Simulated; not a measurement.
# Ru4Zr4, HSE06: a self-consistent calculation at fixed positions

Program: an electronic-structure code (development build), plane waves with its own PAW datasets. The cell is strained, with displaced atoms. It was generated, and needn't be a real material.

## Input

Lengths are in Å, energies in eV and positions fractional. Keys for the starting density, mixing and convergence are left out.

```yaml
crystal:
  lattice:
    - [6.414178, -0.005742, 0.006809]
    - [-0.005742, 6.393989, -0.007325]
    - [0.003405, -0.003662, 3.19973]
  atoms:
    - { symbol: Ru, position: [0.001778, 0.004065, 0.008849] }
    - { symbol: Ru, position: [0.000977, 0.493428, 0.015107] }
    - { symbol: Ru, position: [0.501593, 0.999076, 0.986932] }
    - { symbol: Ru, position: [0.499318, 0.498419, 2.4e-05] }
    - { symbol: Zr, position: [0.23989, 0.251608, 0.511888] }
    - { symbol: Zr, position: [0.254113, 0.746966, 0.474063] }
    - { symbol: Zr, position: [0.748118, 0.249425, 0.497942] }
    - { symbol: Zr, position: [0.742622, 0.748643, 0.475028] }
kpoints:
  mp_grid: { grid: [2, 2, 4], shift: [0, 0, 0] }
magnetization:
  spin_polarized: false
scf:
  occupations: { method: fermi_dirac }
hamiltonian:
  pseudopotentials: { kind: paw }
  xc: hse06
basis:
  ecutwfc: 420
```

## Result

The hybrid ran on the mesh above. Its free energy and density were then corrected to a 3×3×6 mesh, by adding the change that a PBE run showed between the two meshes.

- Free energy: -40272.4397 eV per cell, -5034.0550 eV per atom (its zero depends on the PAW datasets)
- Valence electrons: 112
- k-points at the start of the run: 12
- Spin: not polarised

Electrons near each atom are the smooth valence density's integral over a sphere (radii in Å: Ru 1.40, Zr 1.40). The spheres may overlap, only waves up to 11 Å⁻¹ are summed, and the values aren't ionic charges.

| Atom | Electrons |
|---|---|
| Ru 1 | 15.37 |
| Ru 2 | 15.40 |
| Ru 3 | 15.38 |
| Ru 4 | 15.40 |
| Zr 5 | 10.28 |
| Zr 6 | 10.24 |
| Zr 7 | 10.26 |
| Zr 8 | 10.23 |

Long-wave Fourier components of the smooth valence density, as its integral over the cell times exp(-iG·r), in electrons:

| h k l | d, Å | Re | Im |
|---|---|---|---|
| 1 0 0 | 6.414 | -0.20 | -0.15 |
| 0 1 0 | 6.394 | -0.33 | -1.02 |
| 1 -1 0 | 4.532 | 0.00 | 2.20 |
| 1 1 0 | 4.524 | 0.02 | -1.54 |
| 2 0 0 | 3.207 | 15.8 | -1.72 |
| 0 0 1 | 3.200 | 15.7 | -2.37 |
| 0 2 0 | 3.197 | 15.6 | 0.38 |
| 2 -1 0 | 2.869 | 0.80 | 0.31 |
| 1 0 1 | 2.866 | 0.52 | -2.21 |
| 2 1 0 | 2.865 | -0.44 | -1.02 |
| 0 1 -1 | 2.864 | -1.89 | -1.67 |
| 1 -2 0 | 2.863 | 0.03 | -0.13 |
| 1 0 -1 | 2.861 | -0.35 | 1.94 |
| 1 2 0 | 2.859 | 0.10 | -0.10 |

This state isn't known to be the ground state.
